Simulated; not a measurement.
# Rh5Li5O10, r2SCAN: a self-consistent calculation at fixed positions

Program: an electronic-structure code (development build), plane waves with its own PAW datasets. The cell is a slab in vacuum. It was generated, and needn't be a real material.

## Input

Lengths are in Å, energies in eV and positions fractional. Keys for the starting density, mixing and convergence are left out.

```yaml
crystal:
  lattice:
    - [5.035755, 0.0, 0.0]
    - [0.794759, 5.013046, 0.0]
    - [0.0, 0.0, 19.781273]
  atoms:
    - { symbol: Rh, position: [0.067327, 0.174871, 0.027937] }
    - { symbol: Rh, position: [0.136092, 0.651221, 0.095408] }
    - { symbol: Rh, position: [0.252359, 0.160501, 0.17137] }
    - { symbol: Rh, position: [0.262668, 0.638221, 0.244639] }
    - { symbol: Rh, position: [0.416282, 0.152634, 0.311602] }
    - { symbol: Li, position: [0.565374, 0.973417, 0.067101] }
    - { symbol: Li, position: [0.657629, 0.420608, 0.127984] }
    - { symbol: Li, position: [0.72667, 0.866191, 0.203671] }
    - { symbol: Li, position: [0.817484, 0.397478, 0.282171] }
    - { symbol: Li, position: [0.968211, 0.856296, 0.351245] }
    - { symbol: O, position: [0.724206, 0.218057, 0.358194] }
    - { symbol: O, position: [0.316912, 0.301708, 0.07595] }
    - { symbol: O, position: [0.432387, 0.770946, 0.154964] }
    - { symbol: O, position: [0.558526, 0.250756, 0.230829] }
    - { symbol: O, position: [0.660314, 0.743674, 0.305344] }
    - { symbol: O, position: [0.792799, 0.56993, 0.056525] }
    - { symbol: O, position: [0.902455, 0.057525, 0.126337] }
    - { symbol: O, position: [0.994883, 0.525599, 0.184216] }
    - { symbol: O, position: [0.081838, 0.02736, 0.249948] }
    - { symbol: O, position: [0.159911, 0.477834, 0.339582] }
kpoints:
  mp_grid: { grid: [4, 4, 1], shift: [0.5, 0.5, 0.0] }
magnetization:
  spin_polarized: false
scf:
  occupations: { method: fermi_dirac }
  lower_state_search: "off"
hamiltonian:
  pseudopotentials: { kind: paw }
  xc: r2scan
basis:
  ecutwfc: 500
```

## Result

- Free energy: -38777.5380 eV per cell, -1938.8769 eV per atom (its zero depends on the PAW datasets)
- Energy extrapolated to zero smearing: -38777.3466 eV per cell
- Valence electrons: 160
- k-points at the start of the run: 8
- Spin: not polarised

Electrons near each atom are the smooth valence density's integral over a sphere (radii in Å: Rh 1.40, Li 1.40, O 0.95). The spheres may overlap, only waves up to 11 Å⁻¹ are summed, and the values aren't ionic charges.

| Atom | Electrons |
|---|---|
| Rh 1 | 16.43 |
| Rh 2 | 16.63 |
| Rh 3 | 16.76 |
| Rh 4 | 16.40 |
| Rh 5 | 16.69 |
| Li 6 | 3.16 |
| Li 7 | 3.89 |
| Li 8 | 3.67 |
| Li 9 | 4.14 |
| Li 10 | 3.15 |
| O 11 | 5.58 |
| O 12 | 5.89 |
| O 13 | 5.73 |
| O 14 | 5.76 |
| O 15 | 5.55 |
| O 16 | 5.61 |
| O 17 | 5.62 |
| O 18 | 5.72 |
| O 19 | 5.68 |
| O 20 | 5.56 |

Long-wave Fourier components of the smooth valence density, as its integral over the cell times exp(-iG·r), in electrons:

| h k l | d, Å | Re | Im |
|---|---|---|---|
| 0 0 1 | 19.781 | 48.3 | -118 |
| 0 0 2 | 9.891 | -37.6 | -37.4 |
| 0 0 3 | 6.594 | 10.0 | -4.67 |
| 0 1 0 | 5.013 | 0.30 | -17.5 |
| 1 0 0 | 4.974 | 11.0 | -36.9 |
| 0 0 4 | 4.945 | -0.92 | -31.5 |
| 0 1 1 | 4.859 | -10.1 | -3.23 |
| 0 1 -1 | 4.859 | 6.86 | -3.56 |
| 1 0 1 | 4.824 | -7.29 | -15.2 |
| 1 0 -1 | 4.824 | 49.8 | -19.4 |
| 0 1 2 | 4.471 | 5.12 | -0.14 |
| 0 1 -2 | 4.471 | -6.90 | -8.00 |
| 1 0 2 | 4.444 | 1.62 | -3.69 |
| 1 0 -2 | 4.444 | 40.1 | 29.7 |

This state isn't known to be the ground state.
